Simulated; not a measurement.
# PY, a composed functional: a self-consistent calculation at fixed positions

Program: an electronic-structure code (development build), plane waves with its own PAW datasets. The cell is a known structure type with other elements put in, at an estimated volume, with no exact symmetry. It was generated, and needn't be a real material.

## Input

Lengths are in Å, energies in eV and positions fractional. Keys for the starting density, mixing and convergence are left out.

```yaml
crystal:
  lattice:
    - [-0.00619258, 2.85319536, 2.86647002]
    - [2.85034993, -0.00078557, 2.86106301]
    - [2.85563201, 2.85307043, -0.00606765]
  atoms:
    - { symbol: P, position: [0.939069, 0.021399, 0.91146] }
    - { symbol: "Y", position: [0.492394, 0.443054, 0.526688] }
kpoints:
  mp_grid: { grid: [5, 6, 5], shift: [0.0, 0.5, 0.5] }
magnetization:
  spin_polarized: false
scf:
  occupations: { method: fermi_dirac }
  lower_state_search: "off"
hamiltonian:
  pseudopotentials: { kind: paw }
  xc: { exchange: r2scan, correlation: pbe }
basis:
  ecutwfc: 500
```

## Result

- Free energy: -4621.6722 eV per cell, -2310.8361 eV per atom (its zero depends on the PAW datasets)
- Energy extrapolated to zero smearing: -4621.6722 eV per cell
- Valence electrons: 16
- k-points at the start of the run: 75
- Spin: not polarised

Electrons near each atom are the smooth valence density's integral over a sphere (radii in Å: P 1.39, Y 1.40). The spheres may overlap, only waves up to 11 Å⁻¹ are summed, and the values aren't ionic charges.

| Atom | Electrons |
|---|---|
| P 1 | 4.79 |
| Y 2 | 8.93 |

Long-wave Fourier components of the smooth valence density, as its integral over the cell times exp(-iG·r), in electrons:

| h k l | d, Å | Re | Im |
|---|---|---|---|
| 1 0 0 | 3.305 | -3.66 | 0.60 |
| 0 0 1 | 3.305 | -3.79 | 2.23 |
| 0 1 0 | 3.297 | -3.15 | -2.36 |
| 1 1 1 | 3.296 | -4.06 | 0.31 |
| 1 1 0 | 2.867 | 6.24 | 2.37 |
| 0 1 1 | 2.856 | 6.40 | 1.64 |
| 1 0 1 | 2.853 | 5.75 | 0.81 |
| 1 0 -1 | 2.027 | 3.19 | 0.57 |
| 0 1 -1 | 2.023 | 2.71 | 1.24 |
| 2 1 1 | 2.022 | 2.83 | 1.09 |
| 1 2 1 | 2.019 | 2.65 | 1.83 |
| 1 -1 0 | 2.019 | 2.95 | -0.71 |
| 1 1 2 | 2.018 | 2.91 | 0.49 |
| 1 1 -1 | 1.729 | -1.81 | -1.13 |

This state isn't known to be the ground state.
